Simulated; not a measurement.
# ThAg2, HSE06 with spin-orbit coupling: a self-consistent calculation at fixed positions

Program: an electronic-structure code (development build), plane waves with its own PAW datasets. The cell is strained, with displaced atoms. It was generated, and needn't be a real material.

## Input

Lengths are in Å, energies in eV and positions fractional. Keys for the starting density, mixing and convergence are left out.

```yaml
crystal:
  lattice:
    - [2.418239, 4.343468, 0.155188]
    - [-2.367468, 4.314155, -0.002253]
    - [0.10917, 0.061226, 3.290866]
  atoms:
    - { symbol: Th, position: [0.952321, 0.037991, 0.078881] }
    - { symbol: Ag, position: [0.324265, 0.391937, 0.470789] }
    - { symbol: Ag, position: [0.642301, 0.678339, 0.550632] }
kpoints:
  mp_grid: { grid: [3, 3, 3], shift: [0, 0, 0] }
magnetization:
  noncollinear: true
  spin_orbit: true
scf:
  occupations: { method: fermi_dirac, width: 0.0211 }
hamiltonian:
  pseudopotentials: { kind: paw_fr }
  xc: hse06
basis:
  ecutwfc: 420
```

## Result

The hybrid ran on the mesh above. Its free energy and density were then corrected to a 4×4×6 mesh, by adding the change that a PBE run showed between the two meshes.

- Free energy: -28453.9215 eV per cell, -9484.6405 eV per atom (its zero depends on the PAW datasets)
- Valence electrons: 50
- k-points at the start of the run: 14
- Spin: spinor wavefunctions, with every site's spin moment under 0.01 μB

Electrons near each atom are the smooth valence density's integral over a sphere (radii in Å: Th 1.40, Ag 1.40). The spheres may overlap, only waves up to 11 Å⁻¹ are summed, and the values aren't ionic charges.

| Atom | Electrons |
|---|---|
| Th 1 | 8.51 |
| Ag 2 | 18.24 |
| Ag 3 | 18.21 |

Long-wave Fourier components of the smooth valence density, as the integral over the cell of the density times exp(-iG·r), in electrons:

| h k l | d, Å | Re | Im |
|---|---|---|---|
| 1 1 0 | 4.327 | -3.27 | 1.56 |
| 1 0 0 | 4.201 | -10.3 | 0.18 |
| 0 1 0 | 4.165 | -12.3 | 2.64 |
| 0 0 1 | 3.284 | -22.2 | -0.34 |
| 1 0 1 | 2.687 | 10.1 | -0.29 |
| 1 1 1 | 2.662 | 14.8 | -3.46 |
| 0 1 -1 | 2.631 | 20.5 | -2.09 |
| 1 1 -1 | 2.572 | 3.83 | 1.27 |
| 0 1 1 | 2.530 | 10.3 | -4.16 |
| 1 0 -1 | 2.498 | 17.2 | 4.34 |
| 2 1 0 | 2.480 | 23.0 | 0.60 |
| 1 2 0 | 2.458 | 21.1 | -7.00 |
| 1 -1 0 | 2.389 | 21.2 | 7.62 |
| 2 2 0 | 2.163 | -12.7 | 3.57 |

This state isn't known to be the ground state.
